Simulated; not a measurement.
# Cs2NaVCl6, PBE +U: a self-consistent calculation at fixed positions

Program: an electronic-structure code (development build), plane waves with its own PAW datasets. The cell is strained, with displaced atoms. It was generated, and needn't be a real material.

## Input

Lengths are in Å, energies in eV and positions fractional. Keys for the starting density, mixing and convergence are left out.

```yaml
crystal:
  lattice:
    - [0.033949, 5.208603, 5.209227]
    - [5.367688, -0.045683, 5.288859]
    - [5.311161, 5.231708, 0.010844]
  atoms:
    - { symbol: Cs, position: [0.237234, 0.238248, 0.248776] }
    - { symbol: Cs, position: [0.742959, 0.78004, 0.778901] }
    - { symbol: Na, position: [0.473601, 0.51065, 0.500117] }
    - { symbol: V, position: [0.008893, 0.945086, 0.00042] }
    - { symbol: Cl, position: [0.286193, 0.771303, 0.740521] }
    - { symbol: Cl, position: [0.723181, 0.227233, 0.799037] }
    - { symbol: Cl, position: [0.747371, 0.206986, 0.25981] }
    - { symbol: Cl, position: [0.238814, 0.765519, 0.239956] }
    - { symbol: Cl, position: [0.764711, 0.798218, 0.213534] }
    - { symbol: Cl, position: [0.234515, 0.238551, 0.773397] }
kpoints:
  mp_grid: { grid: [3, 3, 3], shift: [0.5, 0.5, 0.0] }
magnetization:
  spin_polarized: false
scf:
  occupations: { method: fermi_dirac }
hamiltonian:
  pseudopotentials: { kind: paw }
  xc: pbe
  hubbard:
    projectors: all-electron-ortho-atomic
    sites: [{ species: V, l: d, u_eff: 4.27 }]
basis:
  ecutwfc: 420
```

## Result

- Free energy: -22229.1035 eV per cell, -2222.9104 eV per atom (its zero depends on the PAW datasets)
- Energy extrapolated to zero smearing: -22229.1035 eV per cell
- Valence electrons: 82
- k-points at the start of the run: 14
- Spin: not polarised

Electrons near each atom are the smooth valence density's integral over a sphere (radii in Å: Cs 1.40, Na 1.40, V 1.40, Cl 1.28). The spheres may overlap, only waves up to 11 Å⁻¹ are summed, and the values aren't ionic charges.

| Atom | Electrons |
|---|---|
| Cs 1 | 6.68 |
| Cs 2 | 6.69 |
| Na 3 | 8.27 |
| V 4 | 11.99 |
| Cl 5 | 6.25 |
| Cl 6 | 6.22 |
| Cl 7 | 6.20 |
| Cl 8 | 6.24 |
| Cl 9 | 6.35 |
| Cl 10 | 6.20 |

Eigenvalues of the Hubbard occupation matrices (for one spin):

- V 4 3d: 0.09 0.11 0.20 0.30 0.99

Long-wave Fourier components of the smooth valence density, as the integral over the cell of the density times exp(-iG·r), in electrons:

| h k l | d, Å | Re | Im |
|---|---|---|---|
| 0 1 0 | 6.154 | 10.4 | 3.85 |
| 1 1 1 | 6.083 | 4.01 | 2.16 |
| 0 0 1 | 6.068 | 8.13 | -0.22 |
| 1 0 0 | 6.032 | 2.58 | -1.87 |
| 0 1 1 | 5.322 | 17.6 | 2.06 |
| 1 1 0 | 5.243 | 17.3 | 6.29 |
| 1 0 1 | 5.243 | 17.6 | 0.28 |
| 1 2 1 | 3.767 | 14.8 | 6.46 |
| 1 -1 0 | 3.743 | 14.9 | 0.78 |
| 0 1 -1 | 3.732 | 16.2 | 3.69 |
| 1 1 2 | 3.727 | 15.1 | 2.93 |
| 1 0 -1 | 3.703 | 15.8 | 5.38 |
| 2 1 1 | 3.683 | 14.5 | 2.09 |
| 0 2 1 | 3.223 | -3.37 | 6.17 |

This state isn't known to be the ground state.
